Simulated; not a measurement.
# Br5Ti2, PBE with spin-orbit coupling: a self-consistent calculation at fixed positions

Program: an electronic-structure code (development build), plane waves with its own PAW datasets. The cell is a crystal's, with a point defect. It was generated, and needn't be a real material.

## Input

Lengths are in Å, energies in eV and positions fractional. Keys for the starting density, mixing and convergence are left out.

```yaml
crystal:
  lattice:
    - [6.452338, 0.028539, 0.087684]
    - [3.246267, 5.68171, 0.057715]
    - [3.300864, 1.91685, 6.322943]
  atoms:
    - { symbol: Br, position: [0.980634, 0.022273, 0.264676] }
    - { symbol: Br, position: [0.24198, 0.421446, 0.223859] }
    - { symbol: Br, position: [0.798862, 0.581, 0.74963] }
    - { symbol: Ti, position: [0.336899, 0.843709, 0.983328], spin: 1, spin_axis: [0.44692, 0.25953, 0.8561] }
    - { symbol: Ti, position: [0.692725, 0.202699, 0.990492], spin: 1, spin_axis: [0.44692, 0.25953, 0.8561] }
    - { symbol: Br, position: [0.566708, 0.718473, 0.302803] }
    - { symbol: Br, position: [0.411014, 0.284388, 0.710473] }
kpoints:
  mp_grid: { grid: [4, 4, 3], shift: [0.0, 0.5, 0.5] }
magnetization:
  noncollinear: true
  spin_orbit: true
scf:
  occupations: { method: fermi_dirac }
hamiltonian:
  pseudopotentials: { kind: paw_fr }
  xc: pbe
total_charge: -2
basis:
  ecutwfc: 420
```

## Result

- Free energy: -18913.4895 eV per cell, -2701.9271 eV per atom (its zero depends on the PAW datasets)
- Energy extrapolated to zero smearing: -18913.4048 eV per cell
- Valence electrons: 61
- k-points at the start of the run: 48
- Spin: spinor wavefunctions
- Total spin moment of the cell: about (-2.5, -1.3, 4.1) μB

Electrons near each atom are the smooth valence density's integral over a sphere (radii in Å: Br 1.40, Ti 1.40). The spheres may overlap, only waves up to 11 Å⁻¹ are summed, and the values aren't ionic charges. The spin moments are the program's own, under a smooth weight round each atom that overlaps its neighbours', so an atom can show some of a neighbour's spin and they needn't add up to the total.

| Atom | Electrons | Spin moment (x, y, z), μB |
|---|---|---|
| Br 1 | 6.21 | -0.02, -0.01, 0.03 |
| Br 2 | 6.18 | -0.01, -0.01, 0.02 |
| Br 3 | 6.20 | -0.01, -0.01, 0.02 |
| Ti 4 | 10.78 | -0.78, -0.40, 1.29 |
| Ti 5 | 10.73 | -0.82, -0.42, 1.35 |
| Br 6 | 6.12 | 0.00, 0.00, 0.01 |
| Br 7 | 6.13 | -0.01, 0.00, 0.01 |

Long-wave Fourier components of the smooth valence density, as its integral over the cell times exp(-iG·r), in electrons:

| h k l | d, Å | Re | Im |
|---|---|---|---|
| 0 0 1 | 6.273 | 17.9 | -3.88 |
| 1 1 1 | 5.425 | 10.7 | -7.91 |
| 0 1 0 | 5.420 | 2.10 | -1.89 |
| 1 0 0 | 5.329 | -10.9 | 0.53 |
| 0 1 1 | 4.864 | 11.2 | -6.31 |
| 1 0 1 | 4.845 | -10.3 | -4.31 |
| 1 1 0 | 4.779 | 7.57 | -2.27 |
| 1 1 2 | 3.651 | 18.9 | -0.01 |
| 0 1 -1 | 3.612 | 3.69 | 1.57 |
| 1 0 -1 | 3.566 | -2.28 | 3.18 |
| 1 2 1 | 3.271 | 9.11 | -7.68 |
| 1 -1 0 | 3.249 | -5.99 | 0.03 |
| 2 1 1 | 3.225 | -6.14 | -0.20 |
| 1 0 2 | 3.149 | -8.20 | -0.39 |

This state isn't known to be the ground state.
